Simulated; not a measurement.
# Li2N2O6, LDA: a self-consistent calculation at fixed positions

Program: an electronic-structure code (development build), plane waves with its own PAW datasets. The cell is strained, with displaced atoms. It was generated, and needn't be a real material.

## Input

Lengths are in Å, energies in eV and positions fractional. Keys for the starting density, mixing and convergence are left out.

```yaml
crystal:
  lattice:
    - [1.963952, -4.372195, 0.060378]
    - [-0.03419, 2.660539, -4.103635]
    - [5.80735, -0.052054, 0.016123]
  atoms:
    - { symbol: Li, position: [0.026651, 0.003481, 0.974342] }
    - { symbol: Li, position: [0.980098, 0.502228, 0.515969] }
    - { symbol: "N", position: [0.499559, 0.751736, 0.745377] }
    - { symbol: "N", position: [0.504396, 0.251168, 0.249633] }
    - { symbol: O, position: [0.012355, 0.752215, 0.738227] }
    - { symbol: O, position: [0.507609, 0.247045, 0.745044] }
    - { symbol: O, position: [0.012026, 0.299959, 0.757716] }
    - { symbol: O, position: [0.020775, 0.261555, 0.236923] }
    - { symbol: O, position: [0.4967, 0.751385, 0.251869] }
    - { symbol: O, position: [0.944955, 0.730824, 0.26822] }
kpoints:
  mp_grid: { grid: [5, 5, 4], shift: [0.0, 0.5, 0.0] }
magnetization:
  spin_polarized: false
scf:
  occupations: { method: fermi_dirac }
  lower_state_search: "off"
hamiltonian:
  pseudopotentials: { kind: paw }
  xc: lda
basis:
  ecutwfc: 420
```

## Result

- Free energy: -4448.9626 eV per cell, -444.8963 eV per atom (its zero depends on the PAW datasets)
- Energy extrapolated to zero smearing: -4448.7559 eV per cell
- Valence electrons: 52
- k-points at the start of the run: 51
- Spin: not polarised

Electrons near each atom are the smooth valence density's integral over a sphere (radii in Å: Li 1.40, N 1.02, O 0.95). The spheres may overlap, only waves up to 11 Å⁻¹ are summed, and the values aren't ionic charges.

| Atom | Electrons |
|---|---|
| Li 1 | 4.72 |
| Li 2 | 5.29 |
| N 3 | 3.88 |
| N 4 | 3.88 |
| O 5 | 5.22 |
| O 6 | 5.23 |
| O 7 | 5.18 |
| O 8 | 5.16 |
| O 9 | 5.16 |
| O 10 | 5.16 |

Long-wave Fourier components of the smooth valence density, as its integral over the cell times exp(-iG·r), in electrons:

| h k l | d, Å | Re | Im |
|---|---|---|---|
| 0 0 1 | 5.103 | -0.67 | 0.69 |
| 0 1 0 | 4.070 | -2.29 | 0.18 |
| 1 -1 0 | 4.038 | -0.71 | -0.67 |
| 1 0 1 | 3.987 | 1.60 | 0.02 |
| 1 -1 1 | 3.711 | 6.94 | -1.31 |
| 0 1 1 | 3.669 | 6.40 | -1.85 |
| 1 0 0 | 3.624 | 6.34 | 0.39 |
| 0 1 -1 | 2.848 | 1.51 | -1.15 |
| 1 0 2 | 2.812 | 1.41 | 0.09 |
| 1 -1 -1 | 2.808 | 0.85 | 3.62 |
| 0 0 2 | 2.551 | -23.5 | -0.08 |
| 1 -1 2 | 2.495 | 0.82 | 0.54 |
| 0 1 2 | 2.462 | 0.86 | 0.67 |
| 1 0 -1 | 2.453 | -1.15 | -1.37 |

This state isn't known to be the ground state.
